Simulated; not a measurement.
# GaO2, r2SCAN with spin-orbit coupling: a self-consistent calculation at fixed positions

Program: an electronic-structure code (development build), plane waves with its own PAW datasets. The cell is a known structure type with other elements put in, then strained and with its atoms displaced. It was generated, and needn't be a real material.

## Input

Lengths are in Å, energies in eV and positions fractional. Keys for the starting density, mixing and convergence are left out.

```yaml
crystal:
  lattice:
    - [0.010554, 2.450808, 2.437686]
    - [2.54452, 0.023671, 2.424569]
    - [2.563853, 2.457025, 0.004337]
  atoms:
    - { symbol: Ga, position: [0.018824, 0.993468, 0.990732] }
    - { symbol: O, position: [0.211794, 0.239706, 0.285672] }
    - { symbol: O, position: [0.71811, 0.771689, 0.76287] }
kpoints:
  mp_grid: { grid: [6, 6, 6], shift: [0.0, 0.5, 0.5] }
magnetization:
  noncollinear: true
  spin_orbit: true
scf:
  occupations: { method: fermi_dirac, width: 0.0656 }
hamiltonian:
  pseudopotentials: { kind: paw_fr }
  xc: r2scan
basis:
  ecutwfc: 500
```

## Result

- Free energy: -4922.5709 eV per cell, -1640.8570 eV per atom (its zero depends on the PAW datasets)
- Energy extrapolated to zero smearing: -4922.5540 eV per cell
- Valence electrons: 25
- k-points at the start of the run: 108
- Spin: spinor wavefunctions, with every site's spin moment under 0.01 μB

Electrons near each atom are the smooth valence density's integral over a sphere (radii in Å: Ga 1.40, O 0.95). The spheres may overlap, only waves up to 11 Å⁻¹ are summed, and the values aren't ionic charges.

| Atom | Electrons |
|---|---|
| Ga 1 | 12.22 |
| O 2 | 5.60 |
| O 3 | 5.61 |

Long-wave Fourier components of the smooth valence density, as its integral over the cell times exp(-iG·r), in electrons:

| h k l | d, Å | Re | Im |
|---|---|---|---|
| 1 1 1 | 2.869 | 8.33 | -0.18 |
| 0 0 1 | 2.861 | 8.12 | 0.61 |
| 1 0 0 | 2.853 | 8.83 | -1.00 |
| 0 1 0 | 2.832 | 9.54 | 0.33 |
| 0 1 1 | 2.549 | 0.45 | 2.30 |
| 1 0 1 | 2.442 | 0.41 | -1.00 |
| 1 1 0 | 2.429 | 0.55 | -2.02 |
| 1 1 2 | 1.774 | 11.3 | -0.34 |
| 1 0 -1 | 1.762 | 10.8 | 0.64 |
| 1 2 1 | 1.755 | 11.1 | 0.12 |
| 1 -1 0 | 1.753 | 10.9 | 0.20 |
| 2 1 1 | 1.728 | 10.8 | 0.33 |
| 0 1 -1 | 1.716 | 10.8 | 0.43 |
| 0 1 2 | 1.529 | 5.64 | 0.83 |

A later search on this cell and these settings reached a state 36 meV per atom lower, so the state above isn't the ground state.
